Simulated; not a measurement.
# InN6Ba2Tb, RPBE: a self-consistent calculation at fixed positions

Program: an electronic-structure code (development build), plane waves with its own PAW datasets. The cell is a known structure type with other elements put in, at an estimated volume. It was generated, and needn't be a real material.

## Input

Lengths are in Å, energies in eV and positions fractional. Keys for the starting density, mixing and convergence are left out.

```yaml
crystal:
  lattice:
    - [0.0, 6.17386208, 0.0]
    - [6.17386208, 0.0, 0.0]
    - [3.08693054, 3.08693054, -4.37522116]
  atoms:
    - { symbol: In, position: [0.5, 0.5, 0.0] }
    - { symbol: "N", position: [0.292, 0.242, 0.0] }
    - { symbol: "N", position: [0.242, 0.708, 0.0] }
    - { symbol: "N", position: [0.708, 0.758, 0.0] }
    - { symbol: "N", position: [0.758, 0.292, 0.0] }
    - { symbol: Ba, position: [0.75, 0.25, 0.5] }
    - { symbol: Ba, position: [0.25, 0.75, 0.5] }
    - { symbol: "N", position: [0.271, 0.271, 0.458] }
    - { symbol: "N", position: [0.729, 0.729, 0.542] }
    - { symbol: Tb, position: [0.0, 0.0, 0.0] }
kpoints:
  mp_grid: { grid: [4, 4, 4], shift: [0.0, 0.0, 0.5] }
magnetization:
  spin_polarized: false
scf:
  occupations: { method: gaussian, width: 0.0729 }
  lower_state_search: "off"
hamiltonian:
  pseudopotentials: { kind: paw }
  xc: rpbe
basis:
  ecutwfc: 420
```

## Result

- Free energy: -29781.0960 eV per cell, -2978.1096 eV per atom (its zero depends on the PAW datasets)
- Energy extrapolated to zero smearing: -29781.0704 eV per cell
- Valence electrons: 82
- k-points at the start of the run: 12
- Spin: not polarised

Electrons near each atom are the smooth valence density's integral over a sphere (radii in Å: In 1.40, N 1.02, Ba 1.40, Tb 1.40). The spheres may overlap, only waves up to 11 Å⁻¹ are summed, and the values aren't ionic charges.

| Atom | Electrons |
|---|---|
| In 1 | 12.51 |
| N 2 | 4.60 |
| N 3 | 4.60 |
| N 4 | 4.60 |
| N 5 | 4.60 |
| Ba 6 | 7.38 |
| Ba 7 | 7.38 |
| N 8 | 4.61 |
| N 9 | 4.61 |
| Tb 10 | 17.04 |

Long-wave Fourier components of the smooth valence density, as its integral over the cell times exp(-iG·r), in electrons:

| h k l | d, Å | Re | Im |
|---|---|---|---|
| 0 1 0 | 5.045 | 2.11 | 0.00 |
| 0 1 1 | 5.045 | 2.11 | 0.00 |
| 1 0 0 | 5.045 | 2.11 | 0.00 |
| 1 0 1 | 5.045 | 2.11 | 0.00 |
| 0 0 1 | 4.375 | 21.5 | 0.00 |
| 1 1 1 | 4.366 | 20.9 | 0.00 |
| 1 -1 0 | 4.366 | 20.9 | 0.00 |
| 1 1 0 | 3.090 | 19.8 | 0.00 |
| 1 -1 1 | 3.090 | 19.8 | 0.00 |
| 1 -1 -1 | 3.090 | 19.8 | 0.00 |
| 1 1 2 | 3.090 | 19.8 | 0.00 |
| 0 2 1 | 3.087 | 20.8 | 0.00 |
| 2 0 1 | 3.087 | 20.8 | 0.00 |
| 0 1 2 | 2.637 | 4.78 | 0.00 |

This state isn't known to be the ground state.
